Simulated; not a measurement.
# F4V4Mn2K2Pd2, PBEsol: a self-consistent calculation at fixed positions

Program: an electronic-structure code (development build), plane waves with its own PAW datasets. The cell is a stack of two films. It was generated, and needn't be a real material.

## Input

Lengths are in Å, energies in eV and positions fractional. Keys for the starting density, mixing and convergence are left out.

```yaml
crystal:
  lattice:
    - [4.193584, 0.002768, 0.008406]
    - [-0.002768, -4.189139, 0.012632]
    - [0.024754, -0.037199, 12.26954]
  atoms:
    - { symbol: F, position: [0.385578, 0.043622, 0.244327] }
    - { symbol: F, position: [0.384664, 0.546422, 0.08192] }
    - { symbol: F, position: [0.88852, 0.541556, 0.242964] }
    - { symbol: F, position: [0.884481, 0.039039, 0.079899] }
    - { symbol: V, position: [0.3794, 0.536904, 0.245894], spin: 2.0 }
    - { symbol: V, position: [0.885469, 0.552346, 0.08157], spin: 2.0 }
    - { symbol: V, position: [0.873412, 0.040349, 0.243083], spin: 2.0 }
    - { symbol: V, position: [0.38792, 0.044777, 0.078542], spin: 2.0 }
    - { symbol: Mn, position: [0.954983, 0.46368, 0.415856], spin: 4.5 }
    - { symbol: Mn, position: [0.456251, 0.963601, 0.417992], spin: 4.5 }
    - { symbol: K, position: [0.954158, 0.963902, 0.825535] }
    - { symbol: K, position: [0.45243, 0.458565, 0.636224] }
    - { symbol: Pd, position: [0.947072, 0.952942, 0.535079], spin: 1.0 }
    - { symbol: Pd, position: [0.465556, 0.468716, 0.928616], spin: 1.0 }
kpoints:
  mp_grid: { grid: [4, 4, 2], shift: [0.0, 0.5, 0.0] }
magnetization:
  spin_polarized: true
scf:
  occupations: { method: fermi_dirac }
hamiltonian:
  pseudopotentials: { kind: paw }
  xc: pbesol
basis:
  ecutwfc: 420
```

## Result

- Free energy: -39314.2805 eV per cell, -2808.1629 eV per atom (its zero depends on the PAW datasets)
- Energy extrapolated to zero smearing: -39314.1111 eV per cell
- Valence electrons: 164
- k-points at the start of the run: 16
- Spin: collinear
- Total spin moment of the cell: about 8.2 μB

Electrons near each atom are the smooth valence density's integral over a sphere (radii in Å: F 0.96, V 1.40, Mn 1.40, K 1.40, Pd 1.40). The spheres may overlap, only waves up to 11 Å⁻¹ are summed, and the values aren't ionic charges. The spin moments are the program's own, from other spheres that don't overlap.

| Atom | Electrons | Spin moment, μB |
|---|---|---|
| F 1 | 6.83 | -0.02 |
| F 2 | 6.90 | 0.05 |
| F 3 | 6.84 | -0.01 |
| F 4 | 6.81 | 0.04 |
| V 5 | 12.64 | -1.66 |
| V 6 | 12.66 | 1.68 |
| V 7 | 12.66 | -1.68 |
| V 8 | 12.60 | 1.77 |
| Mn 9 | 14.26 | 3.37 |
| Mn 10 | 14.26 | 3.38 |
| K 11 | 7.88 | 0.01 |
| K 12 | 7.90 | -0.01 |
| Pd 13 | 17.37 | 0.27 |
| Pd 14 | 17.51 | 0.10 |

Long-wave Fourier components of the smooth valence density, as its integral over the cell times exp(-iG·r), in electrons:

| h k l | d, Å | Re | Im |
|---|---|---|---|
| 0 0 1 | 12.269 | 7.08 | -46.7 |
| 0 0 2 | 6.135 | 16.3 | -5.03 |
| 1 0 0 | 4.194 | -0.81 | 2.01 |
| 0 1 0 | 4.189 | -0.19 | 1.53 |
| 0 0 3 | 4.090 | -10.8 | 0.80 |
| 1 0 1 | 3.973 | -17.9 | -7.11 |
| 0 1 1 | 3.972 | -17.9 | -6.15 |
| 1 0 -1 | 3.963 | -18.9 | -2.70 |
| 0 1 -1 | 3.957 | -18.6 | -2.36 |
| 0 1 2 | 3.469 | 3.43 | -3.75 |
| 1 0 2 | 3.469 | 1.90 | -4.34 |
| 1 0 -2 | 3.455 | -0.81 | 6.66 |
| 0 1 -2 | 3.450 | -0.04 | 7.42 |
| 0 0 4 | 3.067 | 3.03 | -3.56 |

This state isn't known to be the ground state.
